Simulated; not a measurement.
# CeP3Zn4, PBE: a self-consistent calculation at fixed positions

Program: an electronic-structure code (development build), plane waves with its own PAW datasets. The cell is a known structure type with other elements put in, then strained and with its atoms displaced. It was generated, and needn't be a real material.

## Input

Lengths are in Å, energies in eV and positions fractional. Keys for the starting density, mixing and convergence are left out.

```yaml
crystal:
  lattice:
    - [3.865625, -0.017211, -0.000905]
    - [-0.017211, 3.829954, -0.021778]
    - [-0.002289, -0.055082, 9.834161]
  atoms:
    - { symbol: Ce, position: [0.993407, 0.087985, 0.493397] }
    - { symbol: P, position: [0.502132, 0.474187, 0.27521] }
    - { symbol: P, position: [0.484378, 0.565446, 0.734443] }
    - { symbol: P, position: [0.979587, 0.967971, 0.00045] }
    - { symbol: Zn, position: [0.980999, 0.528485, 0.162016] }
    - { symbol: Zn, position: [0.496671, 0.952929, 0.146161] }
    - { symbol: Zn, position: [0.962851, 0.485353, 0.827234] }
    - { symbol: Zn, position: [0.500297, 0.964624, 0.825276] }
kpoints:
  mp_grid: { grid: [5, 5, 2], shift: [0.0, 0.0, 0.0] }
magnetization:
  spin_polarized: false
scf:
  occupations: { method: fermi_dirac }
  lower_state_search: "off"
hamiltonian:
  pseudopotentials: { kind: paw }
  xc: pbe
basis:
  ecutwfc: 420
```

## Result

- Free energy: -22115.9985 eV per cell, -2764.4998 eV per atom (its zero depends on the PAW datasets)
- Energy extrapolated to zero smearing: -22115.7930 eV per cell
- Valence electrons: 75
- k-points at the start of the run: 26
- Spin: not polarised

Electrons near each atom are the smooth valence density's integral over a sphere (radii in Å: Ce 1.40, P 1.39, Zn 1.40). The spheres may overlap, only waves up to 11 Å⁻¹ are summed, and the values aren't ionic charges.

| Atom | Electrons |
|---|---|
| Ce 1 | 9.26 |
| P 2 | 4.89 |
| P 3 | 5.79 |
| P 4 | 4.83 |
| Zn 5 | 11.82 |
| Zn 6 | 11.78 |
| Zn 7 | 11.87 |
| Zn 8 | 12.19 |

Long-wave Fourier components of the smooth valence density, as its integral over the cell times exp(-iG·r), in electrons:

| h k l | d, Å | Re | Im |
|---|---|---|---|
| 0 0 1 | 9.834 | 16.2 | 1.05 |
| 0 0 2 | 4.917 | -14.3 | -1.24 |
| 1 0 0 | 3.865 | 3.27 | 3.54 |
| 0 1 0 | 3.830 | 2.33 | 3.53 |
| 1 0 -1 | 3.598 | -2.72 | 2.56 |
| 1 0 1 | 3.597 | -4.36 | 0.57 |
| 0 1 -1 | 3.582 | -2.39 | 6.11 |
| 0 1 1 | 3.555 | -0.61 | 7.09 |
| 0 0 3 | 3.278 | -35.9 | -7.33 |
| 1 0 -2 | 3.040 | 9.88 | -1.71 |
| 1 0 2 | 3.038 | 7.96 | -0.18 |
| 0 1 -2 | 3.038 | 7.51 | -3.94 |
| 0 1 2 | 3.005 | 13.9 | -5.10 |
| 1 -1 0 | 2.733 | -23.6 | 3.01 |

This state isn't known to be the ground state.
